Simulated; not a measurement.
# Ge2Br6Cs2, PBE: a self-consistent calculation at fixed positions

Program: an electronic-structure code (development build), plane waves with its own PAW datasets. The cell is a known structure type with other elements put in, at an estimated volume. It was generated, and needn't be a real material.

## Input

Lengths are in Å, energies in eV and positions fractional. Keys for the starting density, mixing and convergence are left out.

```yaml
crystal:
  lattice:
    - [8.11912, 0.0, 0.0]
    - [0.0, 7.054934, 0.0]
    - [-1.658535, 0.0, 5.657089]
  atoms:
    - { symbol: Ge, position: [0.1205, 0.25, 0.0738] }
    - { symbol: Ge, position: [0.8795, 0.75, 0.9262] }
    - { symbol: Br, position: [0.1256, 0.25, 0.6761] }
    - { symbol: Br, position: [0.8744, 0.75, 0.3239] }
    - { symbol: Br, position: [0.3233, 0.0062, 0.1878] }
    - { symbol: Br, position: [0.6767, 0.5062, 0.8122] }
    - { symbol: Br, position: [0.6767, 0.9938, 0.8122] }
    - { symbol: Br, position: [0.3233, 0.4938, 0.1878] }
    - { symbol: Cs, position: [0.7057, 0.25, 0.3257] }
    - { symbol: Cs, position: [0.2943, 0.75, 0.6743] }
kpoints:
  mp_grid: { grid: [3, 3, 3], shift: [0.5, 0.0, 0.0] }
magnetization:
  spin_polarized: false
scf:
  occupations: { method: cold, width: 0.0307 }
  lower_state_search: "off"
hamiltonian:
  pseudopotentials: { kind: paw }
  xc: pbe
basis:
  ecutwfc: 420
```

## Result

- Free energy: -36640.3190 eV per cell, -3664.0319 eV per atom (its zero depends on the PAW datasets)
- Energy extrapolated to zero smearing: -36640.3190 eV per cell
- Valence electrons: 88
- k-points at the start of the run: 10
- Spin: not polarised

Electrons near each atom are the smooth valence density's integral over a sphere (radii in Å: Ge 1.40, Br 1.40, Cs 1.40). The spheres may overlap, only waves up to 11 Å⁻¹ are summed, and the values aren't ionic charges.

| Atom | Electrons |
|---|---|
| Ge 1 | 12.97 |
| Ge 2 | 12.97 |
| Br 3 | 6.15 |
| Br 4 | 6.15 |
| Br 5 | 6.17 |
| Br 6 | 6.17 |
| Br 7 | 6.17 |
| Br 8 | 6.17 |
| Cs 9 | 6.70 |
| Cs 10 | 6.70 |

Long-wave Fourier components of the smooth valence density, as its integral over the cell times exp(-iG·r), in electrons:

| h k l | d, Å | Re | Im |
|---|---|---|---|
| 1 0 0 | 7.791 | 12.6 | 0.00 |
| 0 0 1 | 5.657 | 19.5 | 0.00 |
| 1 0 -1 | 5.349 | 18.1 | 0.00 |
| 1 1 0 | 5.230 | -13.0 | 0.00 |
| 1 -1 0 | 5.230 | 13.0 | 0.00 |
| 0 1 1 | 4.413 | -11.8 | 0.00 |
| 0 1 -1 | 4.413 | 11.8 | 0.00 |
| 1 1 -1 | 4.262 | -16.7 | 0.00 |
| 1 -1 -1 | 4.262 | 16.7 | 0.00 |
| 1 0 1 | 4.066 | 2.39 | 0.00 |
| 2 0 0 | 3.896 | -16.5 | 0.00 |
| 2 0 -1 | 3.737 | -4.34 | 0.00 |
| 0 2 0 | 3.527 | -21.4 | 0.00 |
| 1 1 1 | 3.523 | -13.9 | 0.00 |

This state isn't known to be the ground state.
